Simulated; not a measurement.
# Ir4Ho2, r2SCAN: a self-consistent calculation at fixed positions

Program: an electronic-structure code (development build), plane waves with its own PAW datasets. The cell is a known structure type with other elements put in, at an estimated volume. It was generated, and needn't be a real material.

## Input

Lengths are in Å, energies in eV and positions fractional. Keys for the starting density, mixing and convergence are left out.

```yaml
crystal:
  lattice:
    - [0.0, 3.795152, 3.795152]
    - [3.795152, 0.0, 3.795152]
    - [3.795152, 3.795152, 0.0]
  atoms:
    - { symbol: Ir, position: [0.625, 0.625, 0.625] }
    - { symbol: Ir, position: [0.125, 0.625, 0.625] }
    - { symbol: Ir, position: [0.625, 0.625, 0.125] }
    - { symbol: Ir, position: [0.625, 0.125, 0.625] }
    - { symbol: Ho, position: [0.0, 0.0, 0.0] }
    - { symbol: Ho, position: [0.25, 0.25, 0.25] }
kpoints:
  mp_grid: { grid: [4, 4, 4], shift: [0.0, 0.0, 0.0] }
magnetization:
  spin_polarized: false
scf:
  occupations: { method: cold, width: 0.0174 }
hamiltonian:
  pseudopotentials: { kind: paw }
  xc: r2scan
basis:
  ecutwfc: 500
```

## Result

- Free energy: -70454.9695 eV per cell, -11742.4949 eV per atom (its zero depends on the PAW datasets)
- Energy extrapolated to zero smearing: -70454.9685 eV per cell
- Valence electrons: 110
- k-points at the start of the run: 36 (the crystal's symmetry wasn't imposed)
- Spin: not polarised

Electrons near each atom are the smooth valence density's integral over a sphere (radii in Å: Ir 1.40, Ho 1.40). The spheres may overlap, only waves up to 11 Å⁻¹ are summed, and the values aren't ionic charges.

| Atom | Electrons |
|---|---|
| Ir 1 | 16.12 |
| Ir 2 | 16.12 |
| Ir 3 | 16.12 |
| Ir 4 | 16.12 |
| Ho 5 | 18.95 |
| Ho 6 | 18.95 |

Long-wave Fourier components of the smooth valence density, as its integral over the cell times exp(-iG·r), in electrons:

| h k l | d, Å | Re | Im |
|---|---|---|---|
| 0 0 1 | 4.382 | -1.93 | 1.93 |
| 0 1 0 | 4.382 | -1.93 | 1.93 |
| 1 0 0 | 4.382 | -1.93 | 1.93 |
| 1 1 1 | 4.382 | -1.93 | -1.93 |
| 0 1 -1 | 2.684 | 24.7 | 0.00 |
| 1 0 -1 | 2.684 | 24.7 | 0.00 |
| 1 1 2 | 2.684 | 24.7 | 0.00 |
| 1 2 1 | 2.684 | 24.7 | 0.00 |
| 1 -1 0 | 2.684 | 24.7 | 0.00 |
| 2 1 1 | 2.684 | 24.7 | 0.00 |
| 0 1 2 | 2.289 | 21.0 | 21.0 |
| 0 2 1 | 2.289 | 21.0 | 21.0 |
| 1 0 2 | 2.289 | 21.0 | 21.0 |
| 1 1 -1 | 2.289 | 21.0 | -21.0 |

This state isn't known to be the ground state.
